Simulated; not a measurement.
# Li4Hg4Si3Zn3, BLYP: a self-consistent calculation at fixed positions

Program: an electronic-structure code (development build), plane waves with its own PAW datasets. The cell is a stack of two films. It was generated, and needn't be a real material.

## Input

Lengths are in Å, energies in eV and positions fractional. Keys for the starting density, mixing and convergence are left out.

```yaml
crystal:
  lattice:
    - [3.795001, 0.019841, 0.015974]
    - [0.01663, 3.191746, 0.003362]
    - [0.082771, 0.020785, 19.814736]
  atoms:
    - { symbol: Li, position: [0.572452, 0.498981, 0.130965] }
    - { symbol: Li, position: [0.521378, 0.542438, 0.298458] }
    - { symbol: Li, position: [0.63562, 0.454818, 0.439098] }
    - { symbol: Li, position: [0.662805, 0.495379, 0.61648] }
    - { symbol: Hg, position: [0.099965, 0.001895, 0.035833] }
    - { symbol: Hg, position: [0.112844, 0.111485, 0.201251] }
    - { symbol: Hg, position: [0.081483, 0.042374, 0.361028] }
    - { symbol: Hg, position: [0.079294, 0.042231, 0.538585] }
    - { symbol: Si, position: [0.662592, 0.040025, 0.720445] }
    - { symbol: Si, position: [0.22708, 0.158574, 0.822418] }
    - { symbol: Si, position: [0.715655, 0.038835, 0.923896] }
    - { symbol: Zn, position: [0.216231, 0.626945, 0.697793] }
    - { symbol: Zn, position: [0.682982, 0.617946, 0.847378] }
    - { symbol: Zn, position: [0.210619, 0.626068, 0.962066] }
kpoints:
  mp_grid: { grid: [5, 6, 1], shift: [0.5, 0.5, 0.5] }
magnetization:
  spin_polarized: false
scf:
  occupations: { method: cold, width: 0.0131 }
  lower_state_search: "off"
hamiltonian:
  pseudopotentials: { kind: paw }
  xc: blyp
basis:
  ecutwfc: 420
```

## Result

- Free energy: -68079.8842 eV per cell, -4862.8489 eV per atom (its zero depends on the PAW datasets)
- Energy extrapolated to zero smearing: -68079.8842 eV per cell
- Valence electrons: 140
- k-points at the start of the run: 15
- Spin: not polarised

Electrons near each atom are the smooth valence density's integral over a sphere (radii in Å: Li 1.40, Hg 1.40, Si 1.40, Zn 1.40). The spheres may overlap, only waves up to 11 Å⁻¹ are summed, and the values aren't ionic charges.

| Atom | Electrons |
|---|---|
| Li 1 | 2.65 |
| Li 2 | 2.74 |
| Li 3 | 2.60 |
| Li 4 | 2.93 |
| Hg 5 | 19.21 |
| Hg 6 | 18.61 |
| Hg 7 | 18.65 |
| Hg 8 | 18.58 |
| Si 9 | 3.47 |
| Si 10 | 3.42 |
| Si 11 | 3.88 |
| Zn 12 | 11.57 |
| Zn 13 | 12.05 |
| Zn 14 | 12.80 |

Long-wave Fourier components of the smooth valence density, as its integral over the cell times exp(-iG·r), in electrons:

| h k l | d, Å | Re | Im |
|---|---|---|---|
| 0 0 1 | 19.814 | 8.50 | -4.88 |
| 0 0 2 | 9.907 | 8.60 | 2.11 |
| 0 0 3 | 6.605 | 8.30 | 6.18 |
| 0 0 4 | 4.954 | 6.98 | -3.30 |
| 0 0 5 | 3.963 | 13.9 | 12.6 |
| 1 0 0 | 3.795 | 41.8 | -36.2 |
| 1 0 1 | 3.733 | -16.5 | -20.9 |
| 1 0 -1 | 3.721 | 6.35 | 15.8 |
| 1 0 2 | 3.554 | 0.63 | -14.3 |
| 1 0 -2 | 3.534 | 26.0 | 0.79 |
| 0 0 6 | 3.302 | 25.6 | -48.4 |
| 1 0 3 | 3.302 | 7.21 | -18.2 |
| 1 0 -3 | 3.279 | 7.71 | -20.9 |
| 0 1 0 | 3.192 | 25.7 | 1.01 |

This state isn't known to be the ground state.
